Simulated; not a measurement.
# YBaCr2O5, r2SCAN +U: a self-consistent calculation at fixed positions

Program: an electronic-structure code (development build), plane waves with its own PAW datasets. The cell is a known structure type with other elements put in, at an estimated volume. It was generated, and needn't be a real material.

## Input

Lengths are in Å, energies in eV and positions fractional. Keys for the starting density, mixing and convergence are left out.

```yaml
crystal:
  lattice:
    - [3.98762, 0.0, 0.0]
    - [0.0, 3.967486, 0.0]
    - [0.0, 0.0, 7.669676]
  atoms:
    - { symbol: "Y", position: [0.0, 0.0, 0.5] }
    - { symbol: Ba, position: [0.0, 0.0, 0.0] }
    - { symbol: Cr, position: [0.5, 0.5, 0.26399], spin: 3.0 }
    - { symbol: Cr, position: [0.5, 0.5, 0.73601], spin: 3.0 }
    - { symbol: O, position: [0.5, 0.5, 0.0] }
    - { symbol: O, position: [0.5, 0.0, 0.3137] }
    - { symbol: O, position: [0.5, 0.0, 0.6863] }
    - { symbol: O, position: [0.0, 0.5, 0.3127] }
    - { symbol: O, position: [0.0, 0.5, 0.6873] }
kpoints:
  mp_grid: { grid: [5, 5, 3], shift: [0.0, 0.0, 0.0] }
magnetization:
  spin_polarized: true
  magnetic_field: -39.83
scf:
  occupations: { method: tetrahedron }
hamiltonian:
  pseudopotentials: { kind: paw }
  xc: r2scan
  hubbard:
    projectors: all-electron-ortho-atomic
    sites: [{ species: Cr, l: d, u_eff: 1.93 }]
basis:
  ecutwfc: 500
```

## Result

- Free energy: -19443.0065 eV per cell, -2160.3341 eV per atom (its zero depends on the PAW datasets)
- Valence electrons: 79
- k-points at the start of the run: 18
- Spin: collinear
- Total spin moment of the cell: about -7.0 μB

Electrons near each atom are the smooth valence density's integral over a sphere (radii in Å: Y 1.40, Ba 1.40, Cr 1.40, O 0.95). The spheres may overlap, only waves up to 11 Å⁻¹ are summed, and the values aren't ionic charges. The spin moments are the program's own, from other spheres that don't overlap.

| Atom | Electrons | Spin moment, μB |
|---|---|---|
| Y 1 | 8.78 | -0.01 |
| Ba 2 | 7.36 | -0.01 |
| Cr 3 | 13.65 | -2.78 |
| Cr 4 | 13.65 | -2.78 |
| O 5 | 5.71 | 0.01 |
| O 6 | 5.74 | -0.01 |
| O 7 | 5.74 | -0.01 |
| O 8 | 5.74 | -0.01 |
| O 9 | 5.74 | -0.01 |

Long-wave Fourier components of the smooth valence density, as its integral over the cell times exp(-iG·r), in electrons:

| h k l | d, Å | Re | Im |
|---|---|---|---|
| 0 0 1 | 7.670 | -6.70 | 0.00 |
| 1 0 0 | 3.988 | -14.8 | 0.00 |
| 0 1 0 | 3.967 | -14.8 | 0.00 |
| 0 0 2 | 3.835 | -18.6 | 0.00 |
| 1 0 1 | 3.538 | -4.91 | 0.00 |
| 1 0 -1 | 3.538 | -4.91 | 0.00 |
| 0 1 1 | 3.524 | -5.02 | 0.00 |
| 0 1 -1 | 3.524 | -5.02 | 0.00 |
| 1 1 0 | 2.812 | 12.6 | 0.00 |
| 1 -1 0 | 2.812 | 12.6 | 0.00 |
| 1 0 2 | 2.764 | 20.6 | 0.00 |
| 1 0 -2 | 2.764 | 20.6 | 0.00 |
| 0 1 2 | 2.757 | 20.7 | 0.00 |
| 0 1 -2 | 2.757 | 20.7 | 0.00 |

This state isn't known to be the ground state.
